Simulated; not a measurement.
# Na2Se, PBE: a self-consistent calculation at fixed positions

Program: an electronic-structure code (development build), plane waves with its own PAW datasets. The cell matches entry 1011378 of the Crystallography Open Database, at 1.030 times its volume per atom.

## Input

Lengths are in Å, energies in eV and positions fractional. Keys for the starting density, mixing and convergence are left out.

```yaml
crystal:
  lattice:
    - [0.0, 3.437699, 3.437699]
    - [3.437699, 0.0, 3.437699]
    - [3.437699, 3.437699, 0.0]
  atoms:
    - { symbol: Na, position: [0.25, 0.25, 0.25] }
    - { symbol: Na, position: [0.75, 0.75, 0.75] }
    - { symbol: Se, position: [0.0, 0.0, 0.0] }
kpoints:
  mp_grid: { grid: [5, 5, 5], shift: [0.0, 0.0, 0.0] }
magnetization:
  spin_polarized: false
scf:
  occupations: { method: fermi_dirac }
  lower_state_search: "off"
hamiltonian:
  pseudopotentials: { kind: paw }
  xc: pbe
basis:
  ecutwfc: 420
```

## Result

- Free energy: -8445.1285 eV per cell, -2815.0428 eV per atom (its zero depends on the PAW datasets)
- Energy extrapolated to zero smearing: -8445.1285 eV per cell
- Valence electrons: 34
- k-points at the start of the run: 10
- Spin: not polarised

Electrons near each atom are the smooth valence density's integral over a sphere (radii in Å: Na 1.40, Se 1.40). The spheres may overlap, only waves up to 11 Å⁻¹ are summed, and the values aren't ionic charges.

| Atom | Electrons |
|---|---|
| Na 1 | 8.26 |
| Na 2 | 8.26 |
| Se 3 | 15.03 |

Long-wave Fourier components of the smooth valence density, as its integral over the cell times exp(-iG·r), in electrons:

| h k l | d, Å | Re | Im |
|---|---|---|---|
| 0 1 0 | 3.970 | 12.8 | 0.00 |
| 1 0 0 | 3.970 | 12.8 | 0.00 |
| 1 1 1 | 3.970 | 12.8 | 0.00 |
| 0 0 1 | 3.970 | 12.8 | 0.00 |
| 0 1 1 | 3.438 | -2.10 | 0.00 |
| 1 0 1 | 3.438 | -2.10 | 0.00 |
| 1 1 0 | 3.438 | -2.10 | 0.00 |
| 1 2 1 | 2.431 | 21.3 | 0.00 |
| 2 1 1 | 2.431 | 21.3 | 0.00 |
| 0 1 -1 | 2.431 | 21.3 | 0.00 |
| 1 0 -1 | 2.431 | 21.3 | 0.00 |
| 1 1 2 | 2.431 | 21.3 | 0.00 |
| 1 -1 0 | 2.431 | 21.3 | 0.00 |
| 0 2 1 | 2.073 | 7.95 | 0.00 |

This state isn't known to be the ground state.
